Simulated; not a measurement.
# K4OF2, a composed functional: a self-consistent calculation at fixed positions

Program: an electronic-structure code (development build), plane waves with its own PAW datasets. The cell is a known structure type with other elements put in, at an estimated volume. It was generated, and needn't be a real material.

## Input

Lengths are in Å, energies in eV and positions fractional. Keys for the starting density, mixing and convergence are left out.

```yaml
crystal:
  lattice:
    - [0.0, 4.88287, 0.0]
    - [4.88287, 0.0, 0.0]
    - [2.441435, 2.441435, -7.842488]
  atoms:
    - { symbol: K, position: [0.5, 0.0, 0.0] }
    - { symbol: K, position: [0.0, 0.5, 0.0] }
    - { symbol: K, position: [0.1553, 0.1553, 0.6894] }
    - { symbol: K, position: [0.8447, 0.8447, 0.3106] }
    - { symbol: O, position: [0.0, 0.0, 0.0] }
    - { symbol: F, position: [0.3539, 0.3539, 0.2922] }
    - { symbol: F, position: [0.6461, 0.6461, 0.7078] }
kpoints:
  mp_grid: { grid: [2, 2, 1], shift: [0, 0, 0] }
magnetization:
  spin_polarized: false
scf:
  occupations: { method: methfessel_paxton, width: 0.0946 }
hamiltonian:
  pseudopotentials: { kind: paw }
  xc: { preset: r2scan0, exx: 0.173 }
basis:
  ecutwfc: 500
```

## Result

The hybrid ran on the mesh above. Its free energy and density were then corrected to a 4×4×3 mesh, by adding the change that an r2SCAN run showed between the two meshes.

- Free energy: -8361.4872 eV per cell, -1194.4982 eV per atom (its zero depends on the PAW datasets)
- Valence electrons: 56
- k-points at the start of the run: 3
- Spin: not polarised

Electrons near each atom are the smooth valence density's integral over a sphere (radii in Å: K 1.40, O 0.95, F 0.96). The spheres may overlap, only waves up to 11 Å⁻¹ are summed, and the values aren't ionic charges.

| Atom | Electrons |
|---|---|
| K 1 | 7.94 |
| K 2 | 7.94 |
| K 3 | 7.85 |
| K 4 | 7.85 |
| O 5 | 5.71 |
| F 6 | 6.67 |
| F 7 | 6.67 |

Long-wave Fourier components of the smooth valence density, as its integral over the cell times exp(-iG·r), in electrons:

| h k l | d, Å | Re | Im |
|---|---|---|---|
| 0 0 1 | 7.843 | 12.6 | 0.00 |
| 0 1 0 | 4.662 | 5.37 | 0.00 |
| 0 1 1 | 4.662 | 5.37 | 0.00 |
| 1 0 0 | 4.662 | 5.37 | 0.00 |
| 1 0 1 | 4.662 | 5.37 | 0.00 |
| 0 0 2 | 3.921 | -1.88 | 0.00 |
| 0 1 2 | 3.569 | 5.36 | 0.00 |
| 0 1 -1 | 3.569 | 5.36 | 0.00 |
| 1 0 2 | 3.569 | 5.36 | 0.00 |
| 1 0 -1 | 3.569 | 5.36 | 0.00 |
| 1 1 1 | 3.453 | 17.4 | 0.00 |
| 1 -1 0 | 3.453 | 17.4 | 0.00 |
| 1 1 0 | 3.160 | -12.8 | 0.00 |
| 1 1 2 | 3.160 | -12.8 | 0.00 |

This state isn't known to be the ground state.
